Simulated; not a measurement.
# Re4Si4, a composed functional: a self-consistent calculation at fixed positions

Program: an electronic-structure code (development build), plane waves with its own PAW datasets. The cell matches entry 4124670 of the Crystallography Open Database, at 1.042 times its volume per atom.

## Input

Lengths are in Å, energies in eV and positions fractional. Keys for the starting density, mixing and convergence are left out.

```yaml
crystal:
  lattice:
    - [4.84164515, 0.0, 0.0]
    - [0.0, 4.84164515, 0.0]
    - [0.0, 0.0, 4.84164515]
  atoms:
    - { symbol: Re, position: [0.14, 0.14, 0.14] }
    - { symbol: Re, position: [0.36, 0.86, 0.64] }
    - { symbol: Re, position: [0.64, 0.36, 0.86] }
    - { symbol: Re, position: [0.86, 0.64, 0.36] }
    - { symbol: Si, position: [0.84, 0.84, 0.84] }
    - { symbol: Si, position: [0.66, 0.16, 0.34] }
    - { symbol: Si, position: [0.34, 0.66, 0.16] }
    - { symbol: Si, position: [0.16, 0.34, 0.66] }
kpoints:
  mp_grid: { grid: [4, 4, 4], shift: [0.5, 0.5, 0.5] }
magnetization:
  spin_polarized: false
scf:
  occupations: { method: fermi_dirac, width: 0.1119 }
  lower_state_search: "off"
hamiltonian:
  pseudopotentials: { kind: paw }
  xc: { exchange: r2scan, correlation: pbesol }
basis:
  ecutwfc: 500
```

## Result

- Free energy: -46140.3153 eV per cell, -5767.5394 eV per atom (its zero depends on the PAW datasets)
- Energy extrapolated to zero smearing: -46140.1996 eV per cell
- Valence electrons: 76
- k-points at the start of the run: 4
- Spin: not polarised

Electrons near each atom are the smooth valence density's integral over a sphere (radii in Å: Re 1.40, Si 1.40). The spheres may overlap, only waves up to 11 Å⁻¹ are summed, and the values aren't ionic charges.

| Atom | Electrons |
|---|---|
| Re 1 | 13.87 |
| Re 2 | 13.87 |
| Re 3 | 13.87 |
| Re 4 | 13.87 |
| Si 5 | 3.87 |
| Si 6 | 3.87 |
| Si 7 | 3.87 |
| Si 8 | 3.87 |

Long-wave Fourier components of the smooth valence density, as its integral over the cell times exp(-iG·r), in electrons:

| h k l | d, Å | Re | Im |
|---|---|---|---|
| 0 1 1 | 3.424 | 0.00 | -15.8 |
| 0 1 -1 | 3.424 | 0.00 | -15.8 |
| 1 0 1 | 3.424 | 0.00 | -15.8 |
| 1 0 -1 | 3.424 | 0.00 | 15.8 |
| 1 1 0 | 3.424 | 0.00 | -15.8 |
| 1 -1 0 | 3.424 | 0.00 | -15.8 |
| 1 1 1 | 2.795 | 8.47 | 11.8 |
| 1 1 -1 | 2.795 | 8.47 | -11.8 |
| 1 -1 1 | 2.795 | 8.47 | -11.8 |
| 1 -1 -1 | 2.795 | 8.47 | 11.8 |
| 0 0 2 | 2.421 | -5.42 | 0.00 |
| 0 2 0 | 2.421 | -5.42 | 0.00 |
| 2 0 0 | 2.421 | -5.42 | 0.00 |
| 0 1 2 | 2.165 | 0.00 | -12.7 |

This state isn't known to be the ground state.
